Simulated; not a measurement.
# Sb2Pt6, r2SCAN: a self-consistent calculation at fixed positions

Program: an electronic-structure code (development build), plane waves with its own PAW datasets. The cell is a known structure type with other elements put in, at an estimated volume. It was generated, and needn't be a real material.

## Input

Lengths are in Å, energies in eV and positions fractional. Keys for the starting density, mixing and convergence are left out.

```yaml
crystal:
  lattice:
    - [2.909355, 5.03915, 0.0]
    - [-2.909355, 5.03915, 0.0]
    - [0.0, -3.359433, 5.419388]
  atoms:
    - { symbol: Sb, position: [0.182, 0.182, 0.546] }
    - { symbol: Sb, position: [0.818, 0.818, 0.454] }
    - { symbol: Pt, position: [0.422, 0.0785, 0.2415] }
    - { symbol: Pt, position: [0.741, 0.422, 0.2415] }
    - { symbol: Pt, position: [0.0785, 0.741, 0.2415] }
    - { symbol: Pt, position: [0.578, 0.9215, 0.7585] }
    - { symbol: Pt, position: [0.259, 0.578, 0.7585] }
    - { symbol: Pt, position: [0.9215, 0.259, 0.7585] }
kpoints:
  mp_grid: { grid: [4, 4, 4], shift: [0.0, 0.0, 0.5] }
magnetization:
  spin_polarized: false
scf:
  occupations: { method: fermi_dirac, width: 0.0185 }
  lower_state_search: "off"
hamiltonian:
  pseudopotentials: { kind: paw }
  xc: r2scan
basis:
  ecutwfc: 500
```

## Result

- Free energy: -88210.9248 eV per cell, -11026.3656 eV per atom (its zero depends on the PAW datasets)
- Energy extrapolated to zero smearing: -88210.9223 eV per cell
- Valence electrons: 138
- k-points at the start of the run: 12
- Spin: not polarised

Electrons near each atom are the smooth valence density's integral over a sphere (radii in Å: Sb 1.40, Pt 1.40). The spheres may overlap, only waves up to 11 Å⁻¹ are summed, and the values aren't ionic charges.

| Atom | Electrons |
|---|---|
| Sb 1 | 14.40 |
| Sb 2 | 14.40 |
| Pt 3 | 17.14 |
| Pt 4 | 17.14 |
| Pt 5 | 17.14 |
| Pt 6 | 17.14 |
| Pt 7 | 17.14 |
| Pt 8 | 17.14 |

Long-wave Fourier components of the smooth valence density, as the integral over the cell of the density times exp(-iG·r), in electrons:

| h k l | d, Å | Re | Im |
|---|---|---|---|
| 0 0 1 | 5.419 | -18.9 | 0.00 |
| 1 0 0 | 4.813 | 8.09 | 0.00 |
| 0 1 0 | 4.813 | 8.09 | 0.00 |
| 1 1 -1 | 4.813 | 8.09 | 0.00 |
| 0 1 -1 | 4.283 | -16.3 | 0.00 |
| 1 0 -1 | 4.283 | -16.3 | 0.00 |
| 1 1 0 | 4.283 | -16.3 | 0.00 |
| 1 1 -2 | 3.164 | -1.10 | 0.00 |
| 0 1 1 | 3.164 | -1.10 | 0.00 |
| 1 0 1 | 3.164 | -1.10 | 0.00 |
| 1 2 -1 | 2.909 | -14.4 | 0.00 |
| 1 -1 0 | 2.909 | -14.4 | 0.00 |
| 2 1 -1 | 2.909 | -14.4 | 0.00 |
| 0 1 -2 | 2.732 | 14.7 | 0.00 |

This state isn't known to be the ground state.
